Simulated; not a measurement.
# Yb4H8, PBE: a self-consistent calculation at fixed positions

Program: an electronic-structure code (development build), plane waves with its own PAW datasets. The cell is disordered. It was generated, and needn't be a real material.

## Input

Lengths are in Å, energies in eV and positions fractional. Keys for the starting density, mixing and convergence are left out.

```yaml
crystal:
  lattice:
    - [6.783525, 1.152176, 0.510101]
    - [0.386144, 6.004069, -1.200975]
    - [0.887913, 0.957248, 4.834035]
  atoms:
    - { symbol: Yb, position: [0.246073, 0.929147, 0.279936] }
    - { symbol: Yb, position: [0.841989, 0.46362, 0.383274] }
    - { symbol: Yb, position: [0.237512, 0.378892, 0.735559] }
    - { symbol: Yb, position: [0.777226, 0.890929, 0.903129] }
    - { symbol: H, position: [0.978756, 0.168016, 0.669948] }
    - { symbol: H, position: [0.540116, 0.834561, 0.621374] }
    - { symbol: H, position: [0.465922, 0.608227, 0.442899] }
    - { symbol: H, position: [0.745119, 0.925814, 0.413872] }
    - { symbol: H, position: [0.110835, 0.021747, 0.802038] }
    - { symbol: H, position: [0.524112, 0.403778, 0.255283] }
    - { symbol: H, position: [0.241973, 0.780216, 0.818525] }
    - { symbol: H, position: [0.428728, 0.586261, 0.967545] }
kpoints:
  mp_grid: { grid: [3, 3, 4], shift: [0.0, 0.0, 0.5] }
magnetization:
  spin_polarized: false
scf:
  occupations: { method: fermi_dirac }
  lower_state_search: "off"
hamiltonian:
  pseudopotentials: { kind: paw }
  xc: pbe
basis:
  ecutwfc: 420
```

## Result

- Free energy: -55303.4209 eV per cell, -4608.6184 eV per atom (its zero depends on the PAW datasets)
- Energy extrapolated to zero smearing: -55303.2269 eV per cell
- Valence electrons: 104
- k-points at the start of the run: 18
- Spin: not polarised

Electrons near each atom are the smooth valence density's integral over a sphere (radii in Å: Yb 1.40, H 0.66). The spheres may overlap, only waves up to 11 Å⁻¹ are summed, and the values aren't ionic charges.

| Atom | Electrons |
|---|---|
| Yb 1 | 21.92 |
| Yb 2 | 21.93 |
| Yb 3 | 21.93 |
| Yb 4 | 21.93 |
| H 5 | 0.60 |
| H 6 | 0.53 |
| H 7 | 0.57 |
| H 8 | 0.56 |
| H 9 | 0.56 |
| H 10 | 0.51 |
| H 11 | 0.53 |
| H 12 | 0.55 |

Long-wave Fourier components of the smooth valence density, as its integral over the cell times exp(-iG·r), in electrons:

| h k l | d, Å | Re | Im |
|---|---|---|---|
| 1 0 0 | 6.471 | 15.8 | -4.48 |
| 0 1 0 | 5.989 | 0.01 | 4.92 |
| 1 1 0 | 4.964 | -19.5 | -7.30 |
| 0 0 1 | 4.804 | -5.14 | -0.14 |
| 1 0 1 | 4.514 | -3.26 | 4.98 |
| 1 -1 0 | 3.986 | 6.72 | -0.73 |
| 0 1 -1 | 3.847 | 12.1 | 19.9 |
| 1 1 1 | 3.796 | -48.9 | 5.88 |
| 0 1 1 | 3.655 | 31.9 | 4.36 |
| 1 -1 1 | 3.440 | -24.7 | 52.1 |
| 1 0 -1 | 3.423 | -6.11 | 8.77 |
| 2 0 0 | 3.235 | -55.2 | 17.6 |
| 1 1 -1 | 3.188 | 41.4 | 46.4 |
| 2 1 0 | 3.146 | -12.1 | -16.0 |

This state isn't known to be the ground state.
